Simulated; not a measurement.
# Hg2P2O8Li2, PBE: a self-consistent calculation at fixed positions

Program: an electronic-structure code (development build), plane waves with its own PAW datasets. The cell is strained, with displaced atoms. It was generated, and needn't be a real material.

## Input

Lengths are in Å, energies in eV and positions fractional. Keys for the starting density, mixing and convergence are left out.

```yaml
crystal:
  lattice:
    - [4.504615, 0.074907, -0.046896]
    - [0.074907, 4.582257, -0.130964]
    - [-0.082177, -0.229491, 7.905114]
  atoms:
    - { symbol: Hg, position: [0.491853, 0.008599, 0.152996] }
    - { symbol: Hg, position: [0.989301, 0.522759, 0.835496] }
    - { symbol: P, position: [0.994101, 0.494121, 0.246683] }
    - { symbol: P, position: [0.482013, 0.001866, 0.739488] }
    - { symbol: O, position: [0.164506, 0.325043, 0.142526] }
    - { symbol: O, position: [0.322077, 0.791087, 0.864993] }
    - { symbol: O, position: [0.797524, 0.704149, 0.150048] }
    - { symbol: O, position: [0.675545, 0.175791, 0.861179] }
    - { symbol: O, position: [0.178822, 0.693866, 0.365777] }
    - { symbol: O, position: [0.701847, 0.804433, 0.636783] }
    - { symbol: O, position: [0.806324, 0.297689, 0.374548] }
    - { symbol: O, position: [0.296058, 0.197464, 0.612812] }
    - { symbol: Li, position: [0.501842, 0.513816, 0.489605] }
    - { symbol: Li, position: [0.020093, 0.017522, 0.500671] }
kpoints:
  mp_grid: { grid: [4, 4, 3], shift: [0.5, 0.5, 0.0] }
magnetization:
  spin_polarized: false
scf:
  occupations: { method: fermi_dirac }
  lower_state_search: "off"
hamiltonian:
  pseudopotentials: { kind: paw }
  xc: pbe
basis:
  ecutwfc: 420
```

## Result

- Free energy: -34088.8751 eV per cell, -2434.9196 eV per atom (its zero depends on the PAW datasets)
- Energy extrapolated to zero smearing: -34088.8751 eV per cell
- Valence electrons: 104
- k-points at the start of the run: 24
- Spin: not polarised

Electrons near each atom are the smooth valence density's integral over a sphere (radii in Å: Hg 1.40, P 1.39, O 0.95, Li 1.40). The spheres may overlap, only waves up to 11 Å⁻¹ are summed, and the values aren't ionic charges.

| Atom | Electrons |
|---|---|
| Hg 1 | 18.73 |
| Hg 2 | 18.59 |
| P 3 | 10.73 |
| P 4 | 9.43 |
| O 5 | 6.17 |
| O 6 | 5.85 |
| O 7 | 5.99 |
| O 8 | 5.92 |
| O 9 | 5.94 |
| O 10 | 5.91 |
| O 11 | 5.80 |
| O 12 | 5.85 |
| Li 13 | 3.74 |
| Li 14 | 4.27 |

Long-wave Fourier components of the smooth valence density, as its integral over the cell times exp(-iG·r), in electrons:

| h k l | d, Å | Re | Im |
|---|---|---|---|
| 0 0 1 | 7.894 | 12.7 | -0.21 |
| 0 1 0 | 4.575 | 0.02 | 1.88 |
| 1 0 0 | 4.502 | 0.65 | 0.50 |
| 0 1 -1 | 4.060 | 3.38 | 11.2 |
| 0 0 2 | 3.947 | -17.6 | -0.59 |
| 1 0 -1 | 3.944 | -0.54 | -7.84 |
| 1 0 1 | 3.879 | -3.02 | 8.98 |
| 0 1 1 | 3.864 | -2.00 | -7.42 |
| 1 1 0 | 3.262 | -31.6 | 1.09 |
| 1 -1 0 | 3.159 | -29.7 | -1.97 |
| 0 1 -2 | 3.077 | 4.56 | 20.2 |
| 1 1 -1 | 3.074 | -16.1 | 1.46 |
| 1 0 -2 | 2.997 | -1.01 | -22.9 |
| 1 -1 1 | 2.959 | -16.7 | -0.51 |

This state isn't known to be the ground state.
